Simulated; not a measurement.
# Ho2Ni2Sb2, PBE: a self-consistent calculation at fixed positions

Program: an electronic-structure code (development build), plane waves with its own PAW datasets. The cell matches entry 1538984 of the Crystallography Open Database, at 1.018 times its volume per atom.

## Input

Lengths are in Å, energies in eV and positions fractional. Keys for the starting density, mixing and convergence are left out.

```yaml
crystal:
  lattice:
    - [0.0, 3.14988127, 3.14988127]
    - [6.29976255, 0.0, 6.29976255]
    - [3.14988127, 3.14988127, 0.0]
  atoms:
    - { symbol: Ho, position: [0.5, 0.25, 0.5], spin: 4.0 }
    - { symbol: Ho, position: [0.5, 0.75, 0.5], spin: 4.0 }
    - { symbol: Ni, position: [0.25, 0.125, 0.25], spin: 2.0 }
    - { symbol: Ni, position: [0.25, 0.625, 0.25], spin: 2.0 }
    - { symbol: Sb, position: [0.0, 0.0, 0.0], spin: 0.0 }
    - { symbol: Sb, position: [0.0, 0.5, 0.0], spin: 0.0 }
kpoints:
  mp_grid: { grid: [5, 3, 5], shift: [0.0, 0.5, 0.0] }
magnetization:
  spin_polarized: true
scf:
  occupations: { method: fermi_dirac }
hamiltonian:
  pseudopotentials: { kind: paw }
  xc: pbe
basis:
  ecutwfc: 420
```

## Result

- Free energy: -47291.8368 eV per cell, -7881.9728 eV per atom (its zero depends on the PAW datasets)
- Energy extrapolated to zero smearing: -47291.7510 eV per cell
- Valence electrons: 108
- k-points at the start of the run: 24
- Spin: collinear
- Total spin moment of the cell: about 7.7 μB

Electrons near each atom are the smooth valence density's integral over a sphere (radii in Å: Ho 1.40, Ni 1.38, Sb 1.40). The spheres may overlap, only waves up to 11 Å⁻¹ are summed, and the values aren't ionic charges. The spin moments are the program's own, from other spheres that don't overlap.

| Atom | Electrons | Spin moment, μB |
|---|---|---|
| Ho 1 | 19.01 | 3.73 |
| Ho 2 | 19.01 | 3.73 |
| Ni 3 | 17.81 | 0.08 |
| Ni 4 | 17.81 | 0.08 |
| Sb 5 | 13.29 | 0.00 |
| Sb 6 | 13.29 | 0.00 |

Long-wave Fourier components of the smooth valence density, as its integral over the cell times exp(-iG·r), in electrons:

| h k l | d, Å | Re | Im |
|---|---|---|---|
| 0 2 0 | 3.637 | -9.80 | -29.7 |
| 1 2 1 | 3.637 | -9.80 | 29.7 |
| 0 0 1 | 3.637 | -9.80 | -29.7 |
| 1 0 0 | 3.637 | -9.80 | -29.7 |
| 1 0 1 | 3.150 | 18.4 | 0.01 |
| 0 2 1 | 3.150 | 18.4 | -0.01 |
| 1 2 0 | 3.150 | 18.4 | -0.01 |
| 0 2 -1 | 2.227 | 56.9 | 0.01 |
| 1 4 1 | 2.227 | 56.9 | 0.01 |
| 1 -2 0 | 2.227 | 56.9 | -0.01 |
| 1 2 2 | 2.227 | 56.9 | 0.00 |
| 2 2 1 | 2.227 | 56.9 | 0.00 |
| 1 0 -1 | 2.227 | 56.9 | 0.00 |
| 0 4 1 | 1.899 | -6.54 | 19.9 |

This state isn't known to be the ground state. An open f shell has many self-consistent states, and a run often ends in a higher one.
